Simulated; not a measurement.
# Ge12O23, r2SCAN: a self-consistent calculation at fixed positions

Program: an electronic-structure code (development build), plane waves with its own PAW datasets. The cell is a crystal's, with a point defect. It was generated, and needn't be a real material.

## Input

Lengths are in Å, energies in eV and positions fractional. Keys for the starting density, mixing and convergence are left out.

```yaml
crystal:
  lattice:
    - [4.41799511, 4.41799511, 0.0]
    - [-4.41799511, 4.41799511, 0.0]
    - [0.0, 0.0, 8.74763032]
  atoms:
    - { symbol: Ge, position: [0.0, 0.002917983, 0.002481278], spin: 0.3333 }
    - { symbol: Ge, position: [0.0, 0.0, 0.333333333] }
    - { symbol: Ge, position: [0.0, 0.002917983, 0.664185388], spin: 0.3333 }
    - { symbol: Ge, position: [0.5, 0.5, 0.0] }
    - { symbol: Ge, position: [0.5, 0.5, 0.333333333] }
    - { symbol: Ge, position: [0.5, 0.5, 0.666666667] }
    - { symbol: Ge, position: [0.5, 0.0, 0.166666667] }
    - { symbol: Ge, position: [0.5, 0.0, 0.5] }
    - { symbol: Ge, position: [0.5, 0.0, 0.833333333] }
    - { symbol: Ge, position: [0.0, 0.5, 0.166666667] }
    - { symbol: Ge, position: [0.0, 0.5, 0.5] }
    - { symbol: Ge, position: [0.0, 0.495463143, 0.833333333], spin: 0.3333 }
    - { symbol: O, position: [0.304, 0.0, 0.0] }
    - { symbol: O, position: [0.304, 0.0, 0.333333333] }
    - { symbol: O, position: [0.304, 0.0, 0.666666667] }
    - { symbol: O, position: [0.804, 0.5, 0.0] }
    - { symbol: O, position: [0.804, 0.5, 0.333333333] }
    - { symbol: O, position: [0.804, 0.5, 0.666666667] }
    - { symbol: O, position: [0.696, 0.0, 0.0] }
    - { symbol: O, position: [0.696, 0.0, 0.333333333] }
    - { symbol: O, position: [0.696, 0.0, 0.666666667] }
    - { symbol: O, position: [0.196, 0.5, 0.0] }
    - { symbol: O, position: [0.196, 0.5, 0.333333333] }
    - { symbol: O, position: [0.196, 0.5, 0.666666667] }
    - { symbol: O, position: [0.5, 0.696, 0.166666667] }
    - { symbol: O, position: [0.5, 0.696, 0.5] }
    - { symbol: O, position: [0.5, 0.696, 0.833333333] }
    - { symbol: O, position: [0.0, 0.196, 0.166666667] }
    - { symbol: O, position: [0.0, 0.196, 0.5] }
    - { symbol: O, position: [0.0, 0.196, 0.833333333] }
    - { symbol: O, position: [0.5, 0.304, 0.166666667] }
    - { symbol: O, position: [0.5, 0.304, 0.5] }
    - { symbol: O, position: [0.5, 0.304, 0.833333333] }
    - { symbol: O, position: [0.0, 0.804, 0.166666667] }
    - { symbol: O, position: [0.0, 0.804, 0.5] }
kpoints:
  mp_grid: { grid: [3, 3, 2], shift: [0.0, 0.0, 0.0] }
magnetization:
  spin_polarized: true
scf:
  occupations: { method: fermi_dirac }
hamiltonian:
  pseudopotentials: { kind: paw }
  xc: r2scan
basis:
  ecutwfc: 500
total_charge: 1
```

## Result

- Free energy: -64723.3455 eV per cell, -1849.2384 eV per atom (its zero depends on the PAW datasets)
- Energy extrapolated to zero smearing: -64723.3335 eV per cell
- Valence electrons: 305
- k-points at the start of the run: 8
- Spin: collinear

Electrons near each atom are the smooth valence density's integral over a sphere (radii in Å: Ge 1.40, O 0.95). The spheres may overlap, only waves up to 11 Å⁻¹ are summed, and the values aren't ionic charges. The spin moments are the program's own, from other spheres that don't overlap.

| Atom | Electrons | Spin moment, μB |
|---|---|---|
| Ge 1 | 13.98 | 0.03 |
| Ge 2 | 14.26 | 0.00 |
| Ge 3 | 13.98 | 0.03 |
| Ge 4 | 14.27 | 0.00 |
| Ge 5 | 14.26 | 0.00 |
| Ge 6 | 14.27 | 0.00 |
| Ge 7 | 14.26 | 0.00 |
| Ge 8 | 14.26 | 0.00 |
| Ge 9 | 14.27 | 0.00 |
| Ge 10 | 14.26 | 0.00 |
| Ge 11 | 14.26 | 0.00 |
| Ge 12 | 13.96 | 0.02 |
| O 13 | 5.82 | 0.03 |
| O 14 | 5.83 | 0.00 |
| O 15 | 5.82 | 0.03 |
| O 16 | 5.82 | 0.03 |
| O 17 | 5.83 | 0.00 |
| O 18 | 5.82 | 0.03 |
| O 19 | 5.82 | 0.03 |
| O 20 | 5.83 | 0.00 |
| O 21 | 5.82 | 0.03 |
| O 22 | 5.82 | 0.03 |
| O 23 | 5.83 | 0.00 |
| O 24 | 5.82 | 0.03 |
| O 25 | 5.84 | 0.00 |
| O 26 | 5.84 | 0.00 |
| O 27 | 5.84 | 0.00 |
| O 28 | 5.85 | 0.00 |
| O 29 | 5.85 | 0.00 |
| O 30 | 5.82 | 0.06 |
| O 31 | 5.83 | 0.01 |
| O 32 | 5.83 | 0.01 |
| O 33 | 5.84 | 0.00 |
| O 34 | 5.83 | 0.02 |
| O 35 | 5.83 | 0.02 |

Long-wave Fourier components of the smooth valence density, as its integral over the cell times exp(-iG·r), in electrons:

| h k l | d, Å | Re | Im |
|---|---|---|---|
| 0 0 1 | 8.748 | -3.15 | -5.45 |
| 0 1 0 | 6.248 | -1.89 | -6.15 |
| 1 0 0 | 6.248 | -5.74 | 0.00 |
| 0 1 1 | 5.084 | 3.89 | -4.72 |
| 0 1 -1 | 5.084 | -6.03 | -1.01 |
| 1 0 1 | 5.084 | -2.92 | -5.05 |
| 1 0 -1 | 5.084 | -2.92 | 5.05 |
| 1 1 0 | 4.418 | -1.73 | -5.75 |
| 1 -1 0 | 4.418 | -1.73 | 5.75 |
| 0 0 2 | 4.374 | 2.93 | -5.07 |
| 1 1 1 | 3.944 | 3.61 | -4.36 |
| 1 1 -1 | 3.944 | -5.58 | -0.95 |
| 1 -1 1 | 3.944 | -5.58 | 0.95 |
| 1 -1 -1 | 3.944 | 3.61 | 4.36 |

This state isn't known to be the ground state.
